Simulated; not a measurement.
# RbLuO2, PBE: a self-consistent calculation at fixed positions

Program: an electronic-structure code (development build), plane waves with its own PAW datasets. The cell is strained, with displaced atoms. It was generated, and needn't be a real material.

## Input

Lengths are in Å, energies in eV and positions fractional. Keys for the starting density, mixing and convergence are left out.

```yaml
crystal:
  lattice:
    - [3.384696, -0.002647, 0.100896]
    - [-1.69464, 3.059026, -0.068802]
    - [0.190956, -2.078255, 6.628831]
  atoms:
    - { symbol: Rb, position: [0.989441, 0.951347, 0.02514] }
    - { symbol: Lu, position: [0.490562, 0.93335, 0.527998] }
    - { symbol: O, position: [0.165778, 0.364667, 0.672408] }
    - { symbol: O, position: [0.826767, 0.615254, 0.347217] }
kpoints:
  mp_grid: { grid: [6, 6, 3], shift: [0.5, 0.5, 0.5] }
magnetization:
  spin_polarized: false
scf:
  occupations: { method: fermi_dirac, width: 0.1174 }
  lower_state_search: "off"
hamiltonian:
  pseudopotentials: { kind: paw }
  xc: pbe
basis:
  ecutwfc: 420
```

## Result

- Free energy: -19139.8414 eV per cell, -4784.9603 eV per atom (its zero depends on the PAW datasets)
- Energy extrapolated to zero smearing: -19139.8414 eV per cell
- Valence electrons: 46
- k-points at the start of the run: 54
- Spin: not polarised

Electrons near each atom are the smooth valence density's integral over a sphere (radii in Å: Rb 1.40, Lu 1.40, O 0.95). The spheres may overlap, only waves up to 11 Å⁻¹ are summed, and the values aren't ionic charges.

| Atom | Electrons |
|---|---|
| Rb 1 | 7.51 |
| Lu 2 | 23.23 |
| O 3 | 5.71 |
| O 4 | 5.69 |

Long-wave Fourier components of the smooth valence density, as its integral over the cell times exp(-iG·r), in electrons:

| h k l | d, Å | Re | Im |
|---|---|---|---|
| 0 0 1 | 6.608 | -21.1 | 3.15 |
| 0 0 2 | 3.304 | 17.0 | -7.14 |
| 0 1 -1 | 3.027 | -12.7 | -8.09 |
| 1 0 0 | 2.944 | -8.49 | -0.64 |
| 0 1 0 | 2.912 | 12.9 | 7.70 |
| 1 -1 0 | 2.903 | -9.41 | 4.89 |
| 1 -1 1 | 2.881 | 9.52 | -9.23 |
| 1 0 -1 | 2.799 | 11.1 | 3.95 |
| 0 1 -2 | 2.616 | 22.0 | 14.5 |
| 1 0 1 | 2.592 | 23.0 | -2.27 |
| 1 -1 -1 | 2.480 | 23.4 | -2.90 |
| 1 -1 2 | 2.439 | -3.33 | 7.37 |
| 0 1 1 | 2.407 | -4.21 | -3.14 |
| 1 0 -2 | 2.321 | -6.72 | -4.21 |

This state isn't known to be the ground state.
